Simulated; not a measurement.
# Ir2O4Cr2, PBE +U: a self-consistent calculation at fixed positions

Program: an electronic-structure code (development build), plane waves with its own PAW datasets. The cell is a known structure type with other elements put in, at an estimated volume. It was generated, and needn't be a real material.

## Input

Lengths are in Å, energies in eV and positions fractional. Keys for the starting density, mixing and convergence are left out.

```yaml
crystal:
  lattice:
    - [1.48263443, 2.56800113, 0.0]
    - [-2.96526887, 3.42399813, 6.04613096]
    - [1.48263443, 0.855997, 6.04613096]
  atoms:
    - { symbol: Ir, position: [0.0, 0.0, 0.0] }
    - { symbol: Ir, position: [0.5, 0.5, 0.5] }
    - { symbol: O, position: [0.3332, 0.5556, 0.778] }
    - { symbol: O, position: [0.8332, 0.0556, 0.278] }
    - { symbol: O, position: [0.1668, 0.9444, 0.722] }
    - { symbol: O, position: [0.6668, 0.4444, 0.222] }
    - { symbol: Cr, position: [0.25, 0.25, 0.25] }
    - { symbol: Cr, position: [0.75, 0.75, 0.75] }
kpoints:
  mp_grid: { grid: [6, 4, 4], shift: [0.5, 0.5, 0.0] }
magnetization:
  spin_polarized: true
scf:
  occupations: { method: fermi_dirac }
hamiltonian:
  pseudopotentials: { kind: paw }
  xc: pbe
  hubbard:
    projectors: all-electron-ortho-atomic
    sites:
      - { species: Cr, l: d, u: 4.99, j: 0.56 }
      - { species: Ir, l: d, u: 1.33, j: 0.58 }
basis:
  ecutwfc: 420
```

## Result

- Free energy: -32889.5515 eV per cell, -4111.1939 eV per atom (its zero depends on the PAW datasets)
- Energy extrapolated to zero smearing: -32889.4827 eV per cell
- Valence electrons: 86
- k-points at the start of the run: 48 (the crystal's symmetry wasn't imposed)
- Spin: collinear
- Total spin moment of the cell: about 0.0 μB

Electrons near each atom are the smooth valence density's integral over a sphere (radii in Å: Ir 1.40, O 0.95, Cr 1.40). The spheres may overlap, only waves up to 11 Å⁻¹ are summed, and the values aren't ionic charges. The spin moments are the program's own, from other spheres that don't overlap.

| Atom | Electrons | Spin moment, μB |
|---|---|---|
| Ir 1 | 15.86 | 0.00 |
| Ir 2 | 15.86 | 0.00 |
| O 3 | 5.81 | -0.01 |
| O 4 | 5.81 | 0.01 |
| O 5 | 5.81 | -0.01 |
| O 6 | 5.81 | 0.01 |
| Cr 7 | 14.12 | -2.43 |
| Cr 8 | 14.12 | 2.43 |

Long-wave Fourier components of the smooth valence density, as its integral over the cell times exp(-iG·r), in electrons:

| h k l | d, Å | Re | Im |
|---|---|---|---|
| 0 1 1 | 6.046 | -6.48 | 0.00 |
| 0 2 2 | 3.023 | 29.8 | 0.00 |
| 1 1 0 | 2.543 | 11.8 | 0.00 |
| 0 2 0 | 2.543 | 11.8 | 0.00 |
| 1 0 1 | 2.543 | 11.8 | 0.00 |
| 1 2 1 | 2.471 | 34.5 | 0.00 |
| 0 1 -1 | 2.471 | 34.5 | 0.00 |
| 1 -1 0 | 2.471 | 34.5 | 0.00 |
| 1 0 -1 | 2.235 | 15.5 | 0.00 |
| 0 3 1 | 2.235 | 15.5 | 0.00 |
| 1 1 2 | 2.235 | 15.5 | 0.00 |
| 1 3 2 | 2.096 | -13.6 | 0.00 |
| 0 0 2 | 2.096 | -13.6 | 0.00 |
| 1 -2 -1 | 2.096 | -13.6 | 0.00 |

This state isn't known to be the ground state.
